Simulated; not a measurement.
# Bi2Zn2Te4Ag2Sb2, r2SCAN: a self-consistent calculation at fixed positions

Program: an electronic-structure code (development build), plane waves with its own PAW datasets. The cell is a stack of two films. It was generated, and needn't be a real material.

## Input

Lengths are in Å, energies in eV and positions fractional. Keys for the starting density, mixing and convergence are left out.

```yaml
crystal:
  lattice:
    - [7.398629, -0.035304, 0.030327]
    - [-0.021137, 4.45023, -0.002776]
    - [0.047969, -0.007333, 11.698103]
  atoms:
    - { symbol: Bi, position: [0.29338, 0.028735, 0.111625] }
    - { symbol: Bi, position: [0.784914, 0.527827, 0.23386] }
    - { symbol: Zn, position: [0.898002, 0.031346, 0.117069] }
    - { symbol: Zn, position: [0.400209, 0.522898, 0.233972] }
    - { symbol: Te, position: [0.729787, 0.295448, 0.445718] }
    - { symbol: Te, position: [0.562312, 0.806889, 0.74234] }
    - { symbol: Te, position: [0.219067, 0.783108, 0.449372] }
    - { symbol: Te, position: [0.061545, 0.297404, 0.740067] }
    - { symbol: Ag, position: [0.383178, 0.292141, 0.591797] }
    - { symbol: Ag, position: [0.230485, 0.794703, 0.878278] }
    - { symbol: Sb, position: [0.886944, 0.799492, 0.595317] }
    - { symbol: Sb, position: [0.730743, 0.301687, 0.881811] }
kpoints:
  mp_grid: { grid: [3, 4, 2], shift: [0.5, 0.5, 0.5] }
magnetization:
  spin_polarized: false
scf:
  occupations: { method: fermi_dirac }
  lower_state_search: "off"
hamiltonian:
  pseudopotentials: { kind: paw }
  xc: r2scan
basis:
  ecutwfc: 500
```

## Result

- Free energy: -87656.4373 eV per cell, -7304.7031 eV per atom (its zero depends on the PAW datasets)
- Energy extrapolated to zero smearing: -87656.3311 eV per cell
- Valence electrons: 186
- k-points at the start of the run: 12
- Spin: not polarised

Electrons near each atom are the smooth valence density's integral over a sphere (radii in Å: Bi 1.40, Zn 1.40, Te 1.40, Ag 1.40, Sb 1.40). The spheres may overlap, only waves up to 11 Å⁻¹ are summed, and the values aren't ionic charges.

| Atom | Electrons |
|---|---|
| Bi 1 | 12.81 |
| Bi 2 | 12.90 |
| Zn 3 | 11.03 |
| Zn 4 | 11.02 |
| Te 5 | 14.10 |
| Te 6 | 14.05 |
| Te 7 | 14.03 |
| Te 8 | 14.08 |
| Ag 9 | 17.91 |
| Ag 10 | 17.91 |
| Sb 11 | 12.93 |
| Sb 12 | 12.89 |

Long-wave Fourier components of the smooth valence density, as its integral over the cell times exp(-iG·r), in electrons:

| h k l | d, Å | Re | Im |
|---|---|---|---|
| 0 0 1 | 11.698 | -12.0 | 18.4 |
| 1 0 0 | 7.398 | -2.14 | -6.87 |
| 1 0 1 | 6.276 | 12.4 | -2.87 |
| 1 0 -1 | 6.230 | -2.19 | -5.05 |
| 0 0 2 | 5.849 | -11.6 | -11.6 |
| 1 0 2 | 4.607 | 2.42 | -8.30 |
| 1 0 -2 | 4.570 | 7.58 | -6.89 |
| 0 1 0 | 4.450 | -0.14 | -0.62 |
| 0 1 -1 | 4.161 | 15.0 | -4.22 |
| 0 1 1 | 4.158 | 14.5 | 11.8 |
| 0 0 3 | 3.899 | -37.0 | 5.25 |
| 1 -1 0 | 3.829 | -9.28 | -16.1 |
| 1 1 0 | 3.797 | 30.4 | -10.1 |
| 2 0 0 | 3.699 | -37.3 | 22.8 |

This state isn't known to be the ground state.
